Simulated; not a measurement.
# Cu2O4Ca4Cl4, PBE: a self-consistent calculation at fixed positions

Program: an electronic-structure code (development build), plane waves with its own PAW datasets. The cell matches entry 2002174 of the Crystallography Open Database, at 1.020 times its volume per atom.

## Input

Lengths are in Å, energies in eV and positions fractional. Keys for the starting density, mixing and convergence are left out.

```yaml
crystal:
  lattice:
    - [-1.94600671, 1.94600671, 7.53788166]
    - [3.89201342, -3.89201342, 15.07576331]
    - [1.94600671, 1.94600671, -7.53788166]
  atoms:
    - { symbol: Cu, position: [0.0, 0.0, 0.0] }
    - { symbol: Cu, position: [0.0, 0.5, 0.0] }
    - { symbol: O, position: [0.5, 0.0, 0.5] }
    - { symbol: O, position: [0.5, 0.5, 0.5] }
    - { symbol: O, position: [0.0, 0.25, 0.5] }
    - { symbol: O, position: [0.0, 0.75, 0.5] }
    - { symbol: Ca, position: [0.3957, 0.19785, 0.0] }
    - { symbol: Ca, position: [0.3957, 0.69785, 0.0] }
    - { symbol: Ca, position: [0.6043, 0.30215, 0.0] }
    - { symbol: Ca, position: [0.6043, 0.80215, 0.0] }
    - { symbol: Cl, position: [0.1826, 0.0913, 0.0] }
    - { symbol: Cl, position: [0.1826, 0.5913, 0.0] }
    - { symbol: Cl, position: [0.8174, 0.4087, 0.0] }
    - { symbol: Cl, position: [0.8174, 0.9087, 0.0] }
kpoints:
  mp_grid: { grid: [5, 3, 6], shift: [0.0, 0.5, 0.5] }
magnetization:
  spin_polarized: false
scf:
  occupations: { method: fermi_dirac }
hamiltonian:
  pseudopotentials: { kind: paw }
  xc: pbe
basis:
  ecutwfc: 420
```

## Result

- Free energy: -27124.0749 eV per cell, -1937.4339 eV per atom (its zero depends on the PAW datasets)
- Energy extrapolated to zero smearing: -27124.0447 eV per cell
- Valence electrons: 130
- k-points at the start of the run: 45
- Spin: not polarised

Electrons near each atom are the smooth valence density's integral over a sphere (radii in Å: Cu 1.40, O 0.95, Ca 1.40, Cl 1.28). The spheres may overlap, only waves up to 11 Å⁻¹ are summed, and the values aren't ionic charges.

| Atom | Electrons |
|---|---|
| Cu 1 | 19.18 |
| Cu 2 | 19.18 |
| O 3 | 5.68 |
| O 4 | 5.68 |
| O 5 | 5.68 |
| O 6 | 5.68 |
| Ca 7 | 8.43 |
| Ca 8 | 8.43 |
| Ca 9 | 8.43 |
| Ca 10 | 8.43 |
| Cl 11 | 6.25 |
| Cl 12 | 6.25 |
| Cl 13 | 6.25 |
| Cl 14 | 6.25 |

Long-wave Fourier components of the smooth valence density, as its integral over the cell times exp(-iG·r), in electrons:

| h k l | d, Å | Re | Im |
|---|---|---|---|
| 1 2 -1 | 7.538 | 51.6 | 0.00 |
| 2 4 -2 | 3.769 | 26.8 | 0.00 |
| 1 0 -1 | 3.768 | 18.1 | 0.00 |
| 0 2 -1 | 3.768 | 18.1 | 0.00 |
| 1 0 0 | 3.768 | 18.1 | 0.00 |
| 0 2 0 | 3.768 | 18.1 | 0.00 |
| 2 2 -2 | 3.077 | 23.9 | 0.00 |
| 1 4 -2 | 3.077 | 23.9 | 0.00 |
| 2 2 -1 | 3.077 | 23.9 | 0.00 |
| 1 4 -1 | 3.077 | 23.9 | 0.00 |
| 0 0 1 | 2.752 | 44.0 | 0.00 |
| 1 -2 0 | 2.752 | 44.0 | 0.00 |
| 1 2 -2 | 2.585 | 8.58 | 0.00 |
| 2 0 -1 | 2.585 | 8.58 | 0.00 |

This state isn't known to be the ground state.
